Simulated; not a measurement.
# EuMn2As2, a composed functional: a self-consistent calculation at fixed positions

Program: an electronic-structure code (development build), plane waves with its own PAW datasets. The cell is a known structure type with other elements put in, at an estimated volume. It was generated, and needn't be a real material.

## Input

Lengths are in Å, energies in eV and positions fractional. Keys for the starting density, mixing and convergence are left out.

```yaml
crystal:
  lattice:
    - [-2.82761162, 2.79895249, 0.0]
    - [0.0, 2.79895249, 6.13872646]
    - [2.82761162, 2.79895249, 0.0]
  atoms:
    - { symbol: Eu, position: [0.0, 0.0, 0.0] }
    - { symbol: Mn, position: [0.75, 0.5, 0.25] }
    - { symbol: Mn, position: [0.25, 0.5, 0.75] }
    - { symbol: As, position: [0.6368, 0.7264, 0.6368] }
    - { symbol: As, position: [0.3632, 0.2736, 0.3632] }
kpoints:
  mp_grid: { grid: [5, 3, 5], shift: [0.0, 0.5, 0.0] }
magnetization:
  spin_polarized: false
scf:
  occupations: { method: fermi_dirac, width: 0.0109 }
  lower_state_search: "off"
hamiltonian:
  pseudopotentials: { kind: paw }
  xc: { exchange: pbe, correlation: vwn5 }
basis:
  ecutwfc: 420
```

## Result

- Free energy: -26473.0940 eV per cell, -5294.6188 eV per atom (its zero depends on the PAW datasets)
- Energy extrapolated to zero smearing: -26473.0884 eV per cell
- Valence electrons: 77
- k-points at the start of the run: 24
- Spin: not polarised

Electrons near each atom are the smooth valence density's integral over a sphere (radii in Å: Eu 1.40, Mn 1.40, As 1.40). The spheres may overlap, only waves up to 11 Å⁻¹ are summed, and the values aren't ionic charges.

| Atom | Electrons |
|---|---|
| Eu 1 | 14.74 |
| Mn 2 | 14.69 |
| Mn 3 | 14.69 |
| As 4 | 14.38 |
| As 5 | 14.38 |

Long-wave Fourier components of the smooth valence density, as the integral over the cell of the density times exp(-iG·r), in electrons:

| h k l | d, Å | Re | Im |
|---|---|---|---|
| 0 1 0 | 6.139 | -16.9 | 0.00 |
| 0 0 1 | 3.785 | -3.54 | 0.00 |
| 0 1 1 | 3.785 | -3.54 | 0.00 |
| 1 0 0 | 3.785 | -3.54 | 0.00 |
| 1 1 0 | 3.785 | -3.54 | 0.00 |
| 0 2 0 | 3.069 | 11.3 | 0.00 |
| 0 1 -1 | 2.853 | 25.7 | 0.00 |
| 0 2 1 | 2.853 | 25.7 | 0.00 |
| 1 2 0 | 2.853 | 25.7 | 0.00 |
| 1 -1 0 | 2.853 | 25.7 | 0.00 |
| 1 0 -1 | 2.828 | 8.48 | 0.00 |
| 1 1 1 | 2.799 | 8.38 | 0.00 |
| 1 1 -1 | 2.568 | 24.5 | 0.00 |
| 1 -1 -1 | 2.568 | 24.5 | 0.00 |

A later search on this cell and these settings reached a state 7.7 meV per atom lower, so the state above isn't the ground state. Spin polarisation was switched off, and a magnetic state may lie much lower.
